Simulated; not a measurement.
# Na4Sb2Au2, r2SCAN: a self-consistent calculation at fixed positions

Program: an electronic-structure code (development build), plane waves with its own PAW datasets. The cell is a crystal's, with a point defect. It was generated, and needn't be a real material.

## Input

Lengths are in Å, energies in eV and positions fractional. Keys for the starting density, mixing and convergence are left out.

```yaml
crystal:
  lattice:
    - [4.516116, 3.652342, -0.00663]
    - [4.74321, -3.930999, -0.141501]
    - [0.093246, -0.104176, -5.694408]
  atoms:
    - { symbol: Na, position: [0.193149, 0.797754, 0.724456] }
    - { symbol: Sb, position: [0.788808, 0.220553, 0.269171] }
    - { symbol: Au, position: [0.505262, 0.477443, 0.992624] }
    - { symbol: Au, position: [0.509253, 0.532703, 0.489782] }
    - { symbol: Na, position: [0.660714, 0.978806, 0.75952] }
    - { symbol: Sb, position: [0.346786, 0.038399, 0.237864] }
    - { symbol: Na, position: [0.97039, 0.673883, 0.258159] }
    - { symbol: Na, position: [0.010619, 0.338416, 0.745819] }
kpoints:
  mp_grid: { grid: [3, 3, 3], shift: [0.5, 0.0, 0.0] }
magnetization:
  spin_polarized: false
scf:
  occupations: { method: fermi_dirac, width: 0.075 }
  lower_state_search: "off"
hamiltonian:
  pseudopotentials: { kind: paw }
  xc: r2scan
basis:
  ecutwfc: 500
```

## Result

- Free energy: -45280.9590 eV per cell, -5660.1199 eV per atom (its zero depends on the PAW datasets)
- Energy extrapolated to zero smearing: -45280.9383 eV per cell
- Valence electrons: 104
- k-points at the start of the run: 14
- Spin: not polarised

Electrons near each atom are the smooth valence density's integral over a sphere (radii in Å: Na 1.40, Sb 1.40, Au 1.40). The spheres may overlap, only waves up to 11 Å⁻¹ are summed, and the values aren't ionic charges.

| Atom | Electrons |
|---|---|
| Na 1 | 8.43 |
| Sb 2 | 13.24 |
| Au 3 | 17.89 |
| Au 4 | 17.87 |
| Na 5 | 8.24 |
| Sb 6 | 13.00 |
| Na 7 | 8.23 |
| Na 8 | 8.24 |

Long-wave Fourier components of the smooth valence density, as the integral over the cell of the density times exp(-iG·r), in electrons:

| h k l | d, Å | Re | Im |
|---|---|---|---|
| 0 1 0 | 6.034 | -15.7 | -5.62 |
| 1 0 0 | 5.694 | -22.9 | 3.54 |
| 0 0 1 | 5.690 | -1.98 | -9.58 |
| 1 1 0 | 4.622 | 26.7 | -4.80 |
| 0 1 1 | 4.242 | -7.60 | -8.99 |
| 0 1 -1 | 4.044 | 8.80 | -1.59 |
| 1 0 -1 | 4.039 | -6.10 | -3.36 |
| 1 0 1 | 4.010 | 2.02 | 1.49 |
| 1 -1 0 | 3.785 | -0.10 | -4.02 |
| 1 1 1 | 3.643 | -4.65 | 4.73 |
| 1 1 -1 | 3.534 | -0.45 | 4.50 |
| 1 -1 -1 | 3.203 | 20.8 | -6.04 |
| 1 -1 1 | 3.102 | -17.3 | -1.85 |
| 0 2 0 | 3.017 | 15.9 | -2.78 |

This state isn't known to be the ground state.
